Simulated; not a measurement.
# Ni4Gd, r2SCAN: a self-consistent calculation at fixed positions

Program: an electronic-structure code (development build), plane waves with its own PAW datasets. The cell is a crystal's, with a point defect. It was generated, and needn't be a real material.

## Input

Lengths are in Å, energies in eV and positions fractional. Keys for the starting density, mixing and convergence are left out.

```yaml
crystal:
  lattice:
    - [4.975749, 0.070948, -0.06947]
    - [-2.426431, 4.224715, 0.116585]
    - [-0.056111, 0.076338, 3.995421]
  atoms:
    - { symbol: Ni, position: [0.372525, 0.707807, 0.948256] }
    - { symbol: Ni, position: [0.634489, 0.245748, 0.016027] }
    - { symbol: Gd, position: [0.95735, 0.980557, 0.005064] }
    - { symbol: Ni, position: [0.481421, 0.562445, 0.511565] }
    - { symbol: Ni, position: [0.961159, 0.476783, 0.513248] }
kpoints:
  mp_grid: { grid: [4, 4, 5], shift: [0.0, 0.0, 0.0] }
magnetization:
  spin_polarized: false
scf:
  occupations: { method: fermi_dirac, width: 0.0485 }
  lower_state_search: standard
hamiltonian:
  pseudopotentials: { kind: paw }
  xc: r2scan
basis:
  ecutwfc: 500
```

## Result

- Free energy: -32717.5313 eV per cell, -6543.5063 eV per atom (its zero depends on the PAW datasets)
- Energy extrapolated to zero smearing: -32717.4792 eV per cell
- Valence electrons: 90
- k-points at the start of the run: 42
- Spin: not polarised

Electrons near each atom are the smooth valence density's integral over a sphere (radii in Å: Ni 1.38, Gd 1.40). The spheres may overlap, only waves up to 11 Å⁻¹ are summed, and the values aren't ionic charges.

| Atom | Electrons |
|---|---|
| Ni 1 | 17.89 |
| Ni 2 | 17.60 |
| Gd 3 | 15.94 |
| Ni 4 | 17.71 |
| Ni 5 | 17.53 |

Long-wave Fourier components of the smooth valence density, as its integral over the cell times exp(-iG·r), in electrons:

| h k l | d, Å | Re | Im |
|---|---|---|---|
| 1 0 0 | 4.350 | -8.68 | 6.03 |
| 0 1 0 | 4.256 | -20.2 | 4.78 |
| 1 -1 0 | 4.240 | -8.63 | 11.4 |
| 0 0 1 | 3.992 | 12.1 | 5.33 |
| 1 -1 -1 | 2.972 | 0.03 | 0.41 |
| 0 1 1 | 2.970 | 27.5 | -6.56 |
| 1 0 -1 | 2.949 | -11.5 | 4.30 |
| 1 0 1 | 2.933 | -3.44 | -0.34 |
| 0 1 -1 | 2.857 | 38.0 | 0.46 |
| 1 -1 1 | 2.845 | -9.75 | -3.05 |
| 1 1 0 | 2.497 | 28.2 | -2.25 |
| 2 -1 0 | 2.486 | 10.5 | -12.5 |
| 1 -2 0 | 2.434 | 32.2 | -16.2 |
| 2 0 0 | 2.175 | 25.5 | 11.7 |

This state isn't known to be the ground state.
